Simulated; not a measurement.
# Nd4Sb4Au4, PBE: a self-consistent calculation at fixed positions

Program: an electronic-structure code (development build), plane waves with its own PAW datasets. The cell is strained, with displaced atoms. It was generated, and needn't be a real material.

## Input

Lengths are in Å, energies in eV and positions fractional. Keys for the starting density, mixing and convergence are left out.

```yaml
crystal:
  lattice:
    - [2.267357, 3.919367, 0.015232]
    - [-4.519148, -0.008992, -0.022265]
    - [0.080104, 0.017028, 16.546526]
  atoms:
    - { symbol: Nd, position: [0.005319, 0.035094, 0.999161] }
    - { symbol: Nd, position: [0.983802, 0.923033, 0.500999] }
    - { symbol: Sb, position: [0.664382, 0.341121, 0.10609] }
    - { symbol: Sb, position: [0.303859, 0.662919, 0.61014] }
    - { symbol: Sb, position: [0.679272, 0.374376, 0.393576] }
    - { symbol: Sb, position: [0.299823, 0.642013, 0.888757] }
    - { symbol: Au, position: [0.637629, 0.306034, 0.660648] }
    - { symbol: Au, position: [0.365115, 0.67497, 0.162685] }
    - { symbol: Au, position: [0.665518, 0.369342, 0.841464] }
    - { symbol: Au, position: [0.370922, 0.709241, 0.325859] }
    - { symbol: Nd, position: [0.005987, 0.012417, 0.261083] }
    - { symbol: Nd, position: [0.013955, 0.012543, 0.757962] }
kpoints:
  mp_grid: { grid: [5, 5, 1], shift: [0.5, 0.0, 0.0] }
magnetization:
  spin_polarized: false
scf:
  occupations: { method: fermi_dirac }
  lower_state_search: "off"
hamiltonian:
  pseudopotentials: { kind: paw }
  xc: pbe
basis:
  ecutwfc: 420
```

## Result

- Free energy: -107861.5870 eV per cell, -8988.4656 eV per atom (its zero depends on the PAW datasets)
- Energy extrapolated to zero smearing: -107860.3310 eV per cell
- Valence electrons: 192
- k-points at the start of the run: 13
- Spin: not polarised

Electrons near each atom are the smooth valence density's integral over a sphere (radii in Å: Nd 1.40, Sb 1.40, Au 1.40). The spheres may overlap, only waves up to 11 Å⁻¹ are summed, and the values aren't ionic charges.

| Atom | Electrons |
|---|---|
| Nd 1 | 11.55 |
| Nd 2 | 11.61 |
| Sb 3 | 13.25 |
| Sb 4 | 13.29 |
| Sb 5 | 13.30 |
| Sb 6 | 13.34 |
| Au 7 | 17.99 |
| Au 8 | 18.00 |
| Au 9 | 18.07 |
| Au 10 | 18.09 |
| Nd 11 | 11.65 |
| Nd 12 | 11.60 |

Long-wave Fourier components of the smooth valence density, as its integral over the cell times exp(-iG·r), in electrons:

| h k l | d, Å | Re | Im |
|---|---|---|---|
| 0 0 1 | 16.546 | 1.07 | -0.24 |
| 0 0 2 | 8.273 | -21.8 | 1.86 |
| 0 0 3 | 5.515 | 0.44 | 4.69 |
| 0 0 4 | 4.136 | -36.7 | -6.16 |
| 1 -1 0 | 3.921 | -11.1 | -4.54 |
| 1 0 0 | 3.915 | -18.1 | 0.18 |
| 0 1 0 | 3.907 | -17.1 | 4.32 |
| 1 -1 1 | 3.823 | 23.0 | 5.13 |
| 1 0 1 | 3.811 | -12.2 | 3.23 |
| 0 1 -1 | 3.809 | -24.2 | -2.82 |
| 1 0 -1 | 3.808 | 12.1 | -6.22 |
| 1 -1 -1 | 3.807 | -18.3 | 7.15 |
| 0 1 1 | 3.796 | 17.9 | -8.84 |
| 1 -1 2 | 3.556 | 8.77 | -0.29 |

This state isn't known to be the ground state.
